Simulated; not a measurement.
# Ni2O4Sr2, LDA: a self-consistent calculation at fixed positions

Program: an electronic-structure code (development build), plane waves with its own PAW datasets. The cell is a known structure type with other elements put in, at an estimated volume. It was generated, and needn't be a real material.

## Input

Lengths are in Å, energies in eV and positions fractional. Keys for the starting density, mixing and convergence are left out.

```yaml
crystal:
  lattice:
    - [2.81158679, 4.51424046, 0.0]
    - [2.81158679, -4.51424046, 0.0]
    - [0.0, 0.0, -4.64181776]
  atoms:
    - { symbol: Ni, position: [0.0, 0.0, 0.0], spin: 2, spin_axis: [0.0, 0.0, -1.0] }
    - { symbol: Ni, position: [0.0, 0.0, 0.5], spin: -2, spin_axis: [0.0, 0.0, -1.0] }
    - { symbol: O, position: [0.333, 0.167, 0.75] }
    - { symbol: O, position: [0.667, 0.833, 0.25] }
    - { symbol: O, position: [0.167, 0.333, 0.25] }
    - { symbol: O, position: [0.833, 0.667, 0.75] }
    - { symbol: Sr, position: [0.344, 0.656, 0.75] }
    - { symbol: Sr, position: [0.656, 0.344, 0.25] }
kpoints:
  mp_grid: { grid: [4, 4, 4], shift: [0.5, 0.5, 0.5] }
magnetization:
  noncollinear: true
  spin_orbit: false
scf:
  occupations: { method: fermi_dirac }
hamiltonian:
  pseudopotentials: { kind: paw }
  xc: lda
total_charge: -2
basis:
  ecutwfc: 420
```

## Result

- Free energy: -20640.4636 eV per cell, -2580.0579 eV per atom (its zero depends on the PAW datasets)
- Energy extrapolated to zero smearing: -20640.4301 eV per cell
- Valence electrons: 82
- k-points at the start of the run: 12
- Spin: spinor wavefunctions
- Total spin moment of the cell: about (0.0, 0.0, 0.0) μB

Electrons near each atom are the smooth valence density's integral over a sphere (radii in Å: Ni 1.38, O 0.95, Sr 1.40). The spheres may overlap, only waves up to 11 Å⁻¹ are summed, and the values aren't ionic charges. The spin moments are the program's own, under a smooth weight round each atom that overlaps its neighbours', so an atom can show some of a neighbour's spin and they needn't add up to the total.

| Atom | Electrons | Spin moment (x, y, z), μB |
|---|---|---|
| Ni 1 | 18.44 | 0.00, 0.00, -0.68 |
| Ni 2 | 18.44 | 0.00, 0.00, 0.68 |
| O 3 | 5.67 | 0.00, 0.00, 0.00 |
| O 4 | 5.67 | 0.00, 0.00, 0.00 |
| O 5 | 5.67 | 0.00, 0.00, 0.00 |
| O 6 | 5.67 | 0.00, 0.00, 0.00 |
| Sr 7 | 8.17 | 0.00, 0.00, 0.00 |
| Sr 8 | 8.17 | 0.00, 0.00, 0.00 |

Long-wave Fourier components of the smooth valence density, as its integral over the cell times exp(-iG·r), in electrons:

| h k l | d, Å | Re | Im |
|---|---|---|---|
| 0 1 0 | 4.773 | 24.1 | 0.00 |
| 1 0 0 | 4.773 | 24.1 | 0.00 |
| 1 -1 0 | 4.514 | 37.2 | 0.00 |
| 0 1 1 | 3.328 | -8.54 | 0.00 |
| 0 1 -1 | 3.328 | 8.54 | 0.00 |
| 1 0 1 | 3.328 | 8.54 | 0.00 |
| 1 0 -1 | 3.328 | -8.54 | 0.00 |
| 1 -1 1 | 3.236 | 6.91 | 0.00 |
| 1 -1 -1 | 3.236 | -6.91 | 0.00 |
| 1 1 0 | 2.812 | 17.8 | 0.00 |
| 1 -2 0 | 2.653 | 33.1 | 0.00 |
| 2 -1 0 | 2.653 | 33.1 | 0.00 |
| 0 2 0 | 2.386 | 14.0 | 0.00 |
| 2 0 0 | 2.386 | 14.0 | 0.00 |

This state isn't known to be the ground state.
